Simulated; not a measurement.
# Gd8, PBE +U: a self-consistent calculation at fixed positions

Program: an electronic-structure code (development build), plane waves with its own PAW datasets. The cell is strained, with displaced atoms. It was generated, and needn't be a real material.

## Input

Lengths are in Å, energies in eV and positions fractional. Keys for the starting density, mixing and convergence are left out.

```yaml
crystal:
  lattice:
    - [5.466039, 3.226423, -0.023331]
    - [-3.567332, 6.320007, 0.076877]
    - [3.575734, 0.07544, 5.764693]
  atoms:
    - { symbol: Gd, position: [0.085135, 0.303723, 0.241053], spin: 7.0 }
    - { symbol: Gd, position: [0.057561, 0.809573, 0.253393], spin: 7.0 }
    - { symbol: Gd, position: [0.568767, 0.05928, 0.250343], spin: 7.0 }
    - { symbol: Gd, position: [0.599205, 0.574477, 0.302877], spin: 7.0 }
    - { symbol: Gd, position: [0.460899, 0.414024, 0.714262], spin: 7.0 }
    - { symbol: Gd, position: [0.514379, 0.87111, 0.760133], spin: 7.0 }
    - { symbol: Gd, position: [0.980934, 0.208983, 0.760283], spin: 7.0 }
    - { symbol: Gd, position: [0.927608, 0.671852, 0.7857], spin: 7.0 }
kpoints:
  mp_grid: { grid: [3, 3, 3], shift: [0.5, 0.0, 0.5] }
magnetization:
  spin_polarized: true
scf:
  occupations: { method: fermi_dirac, width: 0.0362 }
hamiltonian:
  pseudopotentials: { kind: paw }
  xc: pbe
  hubbard: { projectors: atomic, sites: [{ species: Gd, l: f, u_eff: 2.7 }] }
basis:
  ecutwfc: 420
```

## Result

- Free energy: -74655.6752 eV per cell, -9331.9594 eV per atom (its zero depends on the PAW datasets)
- Energy extrapolated to zero smearing: -74655.6530 eV per cell
- Valence electrons: 144
- k-points at the start of the run: 14
- Spin: collinear
- Total spin moment of the cell: about 61.5 μB

Electrons near each atom are the smooth valence density's integral over a sphere (radii in Å: Gd 1.40). The spheres may overlap, only waves up to 11 Å⁻¹ are summed, and the values aren't ionic charges. The spin moments are the program's own, from other spheres that don't overlap.

| Atom | Electrons | Spin moment, μB |
|---|---|---|
| Gd 1 | 15.68 | 7.39 |
| Gd 2 | 15.70 | 7.39 |
| Gd 3 | 15.71 | 7.34 |
| Gd 4 | 15.79 | 7.29 |
| Gd 5 | 15.78 | 7.29 |
| Gd 6 | 15.79 | 7.29 |
| Gd 7 | 15.69 | 7.36 |
| Gd 8 | 15.75 | 7.28 |

Long-wave Fourier components of the smooth valence density, as its integral over the cell times exp(-iG·r), in electrons:

| h k l | d, Å | Re | Im |
|---|---|---|---|
| 0 1 0 | 6.966 | -4.98 | 3.20 |
| 0 0 1 | 5.795 | -2.53 | 0.07 |
| 1 0 0 | 5.584 | -0.04 | 8.20 |
| 1 0 1 | 5.548 | 6.30 | -3.57 |
| 0 1 -1 | 5.233 | 6.97 | 8.05 |
| 1 1 0 | 4.714 | -11.4 | -5.11 |
| 1 -1 1 | 4.618 | -16.3 | 4.87 |
| 1 1 1 | 4.107 | -3.43 | -0.35 |
| 1 -1 0 | 4.070 | 8.24 | 4.76 |
| 0 1 1 | 3.944 | 4.34 | -5.03 |
| 0 2 0 | 3.483 | -13.8 | 4.42 |
| 0 2 -1 | 3.441 | 2.07 | 8.25 |
| 1 1 -1 | 3.329 | -9.78 | 2.71 |
| 1 0 -1 | 3.311 | 11.2 | 1.62 |

A later search on this cell and these settings reached a state 3.3 meV per atom lower, so the state above isn't the ground state.
